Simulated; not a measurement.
# S8Tl4Co8, r2SCAN: a self-consistent calculation at fixed positions

Program: an electronic-structure code (development build), plane waves with its own PAW datasets. The cell is a slab in vacuum. It was generated, and needn't be a real material.

## Input

Lengths are in Å, energies in eV and positions fractional. Keys for the starting density, mixing and convergence are left out.

```yaml
crystal:
  lattice:
    - [3.674895, 0.0, 0.0]
    - [1.859801, -6.648768, 0.0]
    - [0.0, 0.0, 30.2814182]
  atoms:
    - { symbol: S, position: [0.335989, 0.351924, 0.29122482] }
    - { symbol: S, position: [0.254587, 0.491896, 0.40368605] }
    - { symbol: S, position: [0.193332, 0.639633, 0.52497511] }
    - { symbol: S, position: [0.111971, 0.804892, 0.64071653] }
    - { symbol: S, position: [0.605992, 0.777107, 0.32690228] }
    - { symbol: S, position: [0.541856, 0.911987, 0.4433876] }
    - { symbol: S, position: [0.452621, 0.069148, 0.55979077] }
    - { symbol: S, position: [0.348585, 0.240916, 0.6769182] }
    - { symbol: Tl, position: [0.935361, 0.141707, 0.36345046] }
    - { symbol: Tl, position: [0.864155, 0.293851, 0.48454215] }
    - { symbol: Tl, position: [0.796296, 0.412752, 0.60051755] }
    - { symbol: Tl, position: [0.722622, 0.588795, 0.71929981] }
    - { symbol: Co, position: [0.731597, 0.519438, 0.2807002] }
    - { symbol: Co, position: [0.690216, 0.688473, 0.39911898] }
    - { symbol: Co, position: [0.608121, 0.822857, 0.51275279] }
    - { symbol: Co, position: [0.514529, 0.970264, 0.62958463] }
    - { symbol: Co, position: [0.18886, 0.594906, 0.33915675] }
    - { symbol: Co, position: [0.117581, 0.744635, 0.45450165] }
    - { symbol: Co, position: [0.028468, 0.903534, 0.56954916] }
    - { symbol: Co, position: [0.976327, 0.034239, 0.68487352] }
kpoints:
  mp_grid: { grid: [5, 3, 1], shift: [0.0, 0.5, 0.0] }
magnetization:
  spin_polarized: false
scf:
  occupations: { method: gaussian, width: 0.0492 }
  lower_state_search: "off"
hamiltonian:
  pseudopotentials: { kind: paw }
  xc: r2scan
efield:
  axis: 3
  dipole_correction: true
basis:
  ecutwfc: 500
```

## Result

- Free energy: -94135.5683 eV per cell, -4706.7784 eV per atom (its zero depends on the PAW datasets)
- Energy extrapolated to zero smearing: -94135.5498 eV per cell
- Valence electrons: 236
- k-points at the start of the run: 8
- Spin: not polarised

Electrons near each atom are the smooth valence density's integral over a sphere (radii in Å: S 1.32, Tl 1.40, Co 1.39). The spheres may overlap, only waves up to 11 Å⁻¹ are summed, and the values aren't ionic charges.

| Atom | Electrons |
|---|---|
| S 1 | 5.56 |
| S 2 | 5.71 |
| S 3 | 5.62 |
| S 4 | 5.84 |
| S 5 | 5.56 |
| S 6 | 5.91 |
| S 7 | 5.76 |
| S 8 | 5.39 |
| Tl 9 | 11.18 |
| Tl 10 | 11.17 |
| Tl 11 | 11.18 |
| Tl 12 | 11.16 |
| Co 13 | 16.91 |
| Co 14 | 17.46 |
| Co 15 | 17.32 |
| Co 16 | 17.32 |
| Co 17 | 17.41 |
| Co 18 | 17.31 |
| Co 19 | 17.34 |
| Co 20 | 16.97 |

Long-wave Fourier components of the smooth valence density, as the integral over the cell of the density times exp(-iG·r), in electrons:

| h k l | d, Å | Re | Im |
|---|---|---|---|
| 0 0 1 | 30.281 | -160 | -3.57 |
| 0 0 2 | 15.141 | 17.0 | 0.86 |
| 0 0 3 | 10.094 | 48.2 | 3.67 |
| 0 0 4 | 7.570 | -15.1 | -2.49 |
| 0 1 0 | 6.649 | 1.27 | 49.5 |
| 0 1 1 | 6.494 | -3.24 | 6.79 |
| 0 1 -1 | 6.494 | -25.1 | -89.4 |
| 0 1 2 | 6.088 | 9.24 | -24.6 |
| 0 1 -2 | 6.088 | 43.9 | 73.2 |
| 0 0 5 | 6.056 | -24.2 | -2.05 |
| 0 1 3 | 5.552 | 5.75 | 0.83 |
| 0 1 -3 | 5.552 | -21.4 | -22.3 |
| 0 0 6 | 5.047 | 14.1 | 2.41 |
| 0 1 4 | 4.996 | -20.6 | 18.9 |

This state isn't known to be the ground state. Spin polarisation was switched off, and a magnetic state may lie much lower.
